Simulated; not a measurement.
# Al4Ag4Te8, PBE: a self-consistent calculation at fixed positions

Program: an electronic-structure code (development build), plane waves with its own PAW datasets. The cell is a slab in vacuum. It was generated, and needn't be a real material.

## Input

Lengths are in Å, energies in eV and positions fractional. Keys for the starting density, mixing and convergence are left out.

```yaml
crystal:
  lattice:
    - [7.70581, 0.0, 0.0]
    - [2.782325, -5.719367, 0.0]
    - [0.0, 0.0, 26.68223817]
  atoms:
    - { symbol: Al, position: [0.180939, 0.422291, 0.37012696] }
    - { symbol: Al, position: [0.636037, 0.156182, 0.58900203] }
    - { symbol: Al, position: [0.587658, 0.693053, 0.32187294] }
    - { symbol: Al, position: [0.016247, 0.514771, 0.54877803] }
    - { symbol: Ag, position: [0.441078, 0.796761, 0.49519289] }
    - { symbol: Ag, position: [0.841153, 0.598542, 0.70932348] }
    - { symbol: Ag, position: [0.859613, 0.137841, 0.42862419] }
    - { symbol: Ag, position: [0.238033, 0.854494, 0.64782547] }
    - { symbol: Te, position: [0.90517, 0.338449, 0.3634982] }
    - { symbol: Te, position: [0.324114, 0.102862, 0.56346204] }
    - { symbol: Te, position: [0.462938, 0.036102, 0.41205951] }
    - { symbol: Te, position: [0.939825, 0.831439, 0.6233299] }
    - { symbol: Te, position: [0.123196, 0.686581, 0.46270334] }
    - { symbol: Te, position: [0.570154, 0.456278, 0.68362219] }
    - { symbol: Te, position: [0.272133, 0.625558, 0.29067652] }
    - { symbol: Te, position: [0.714961, 0.375066, 0.51220003] }
kpoints:
  mp_grid: { grid: [3, 3, 1], shift: [0.0, 0.5, 0.0] }
magnetization:
  spin_polarized: false
scf:
  occupations: { method: fermi_dirac }
hamiltonian:
  pseudopotentials: { kind: paw }
  xc: pbe
basis:
  ecutwfc: 420
```

## Result

- Free energy: -88350.7347 eV per cell, -5521.9209 eV per atom (its zero depends on the PAW datasets)
- Energy extrapolated to zero smearing: -88350.6797 eV per cell
- Valence electrons: 216
- k-points at the start of the run: 5
- Spin: not polarised

Electrons near each atom are the smooth valence density's integral over a sphere (radii in Å: Al 1.40, Ag 1.40, Te 1.40). The spheres may overlap, only waves up to 11 Å⁻¹ are summed, and the values aren't ionic charges.

| Atom | Electrons |
|---|---|
| Al 1 | 2.03 |
| Al 2 | 1.96 |
| Al 3 | 1.66 |
| Al 4 | 1.82 |
| Ag 5 | 18.18 |
| Ag 6 | 17.88 |
| Ag 7 | 18.30 |
| Ag 8 | 18.06 |
| Te 9 | 14.44 |
| Te 10 | 14.22 |
| Te 11 | 14.07 |
| Te 12 | 14.28 |
| Te 13 | 14.09 |
| Te 14 | 14.05 |
| Te 15 | 14.05 |
| Te 16 | 14.17 |

Long-wave Fourier components of the smooth valence density, as its integral over the cell times exp(-iG·r), in electrons:

| h k l | d, Å | Re | Im |
|---|---|---|---|
| 0 0 1 | 26.682 | -152 | 15.9 |
| 0 0 2 | 13.341 | 31.3 | -7.06 |
| 0 0 3 | 8.894 | 27.7 | -21.0 |
| 1 0 0 | 6.929 | 2.19 | -2.01 |
| 1 0 1 | 6.707 | -10.9 | 2.18 |
| 1 0 -1 | 6.707 | 14.7 | 3.92 |
| 0 0 4 | 6.671 | -3.95 | 39.2 |
| 1 0 2 | 6.149 | -19.2 | 1.61 |
| 1 0 -2 | 6.149 | -3.24 | -9.56 |
| 1 1 0 | 5.840 | 31.1 | -25.4 |
| 0 1 0 | 5.719 | -4.69 | 23.5 |
| 1 1 1 | 5.705 | -14.4 | 15.1 |
| 1 1 -1 | 5.705 | -29.1 | 25.8 |
| 0 1 1 | 5.592 | -36.4 | -11.5 |

This state isn't known to be the ground state.
